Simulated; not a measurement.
# NbN, PBE +U with spin-orbit coupling: a self-consistent calculation at fixed positions

Program: an electronic-structure code (development build), plane waves with its own PAW datasets. The cell is a known structure type with other elements put in, at an estimated volume. It was generated, and needn't be a real material.

## Input

Lengths are in Å, energies in eV and positions fractional. Keys for the starting density, mixing and convergence are left out.

```yaml
crystal:
  lattice:
    - [0.0, 2.20342656, 2.20342656]
    - [2.20342656, 0.0, 2.20342656]
    - [2.20342656, 2.20342656, 0.0]
  atoms:
    - { symbol: Nb, position: [0.0, 0.0, 0.0] }
    - { symbol: "N", position: [0.5, 0.5, 0.5] }
kpoints:
  mp_grid: { grid: [7, 7, 7], shift: [0.0, 0.0, 0.0] }
magnetization:
  noncollinear: true
  spin_orbit: true
scf:
  occupations: { method: fermi_dirac }
hamiltonian:
  pseudopotentials: { kind: paw_fr }
  xc: pbe
  hubbard:
    projectors: all-electron-ortho-atomic
    sites: [{ species: Nb, l: d, u: 2.06, j: 0.72 }]
basis:
  ecutwfc: 420
```

## Result

- Free energy: -4937.6635 eV per cell, -2468.8317 eV per atom (its zero depends on the PAW datasets)
- Energy extrapolated to zero smearing: -4937.6488 eV per cell
- Valence electrons: 18
- k-points at the start of the run: 20
- Spin: spinor wavefunctions, with every site's spin moment under 0.01 μB

Electrons near each atom are the smooth valence density's integral over a sphere (radii in Å: Nb 1.40, N 1.02). The spheres may overlap, only waves up to 11 Å⁻¹ are summed, and the values aren't ionic charges.

| Atom | Electrons |
|---|---|
| Nb 1 | 11.72 |
| N 2 | 5.09 |

Eigenvalues of the Hubbard occupation matrices (spin and orbital together):

- Nb 1 4d: 0.32 0.32 0.32 0.32 0.43 0.43 0.45 0.45 0.45 0.45

Long-wave Fourier components of the smooth valence density, as its integral over the cell times exp(-iG·r), in electrons:

| h k l | d, Å | Re | Im |
|---|---|---|---|
| 0 0 1 | 2.544 | 2.59 | 0.00 |
| 0 1 0 | 2.544 | 2.59 | 0.00 |
| 1 0 0 | 2.544 | 2.59 | 0.00 |
| 1 1 1 | 2.544 | 2.59 | 0.00 |
| 0 1 1 | 2.203 | 6.85 | 0.00 |
| 1 0 1 | 2.203 | 6.85 | 0.00 |
| 1 1 0 | 2.203 | 6.85 | 0.00 |
| 0 1 -1 | 1.558 | 3.20 | 0.00 |
| 1 0 -1 | 1.558 | 3.20 | 0.00 |
| 1 1 2 | 1.558 | 3.20 | 0.00 |
| 1 -1 0 | 1.558 | 3.20 | 0.00 |
| 1 2 1 | 1.558 | 3.20 | 0.00 |
| 2 1 1 | 1.558 | 3.20 | 0.00 |
| 0 1 2 | 1.329 | 0.43 | 0.00 |

This state isn't known to be the ground state.
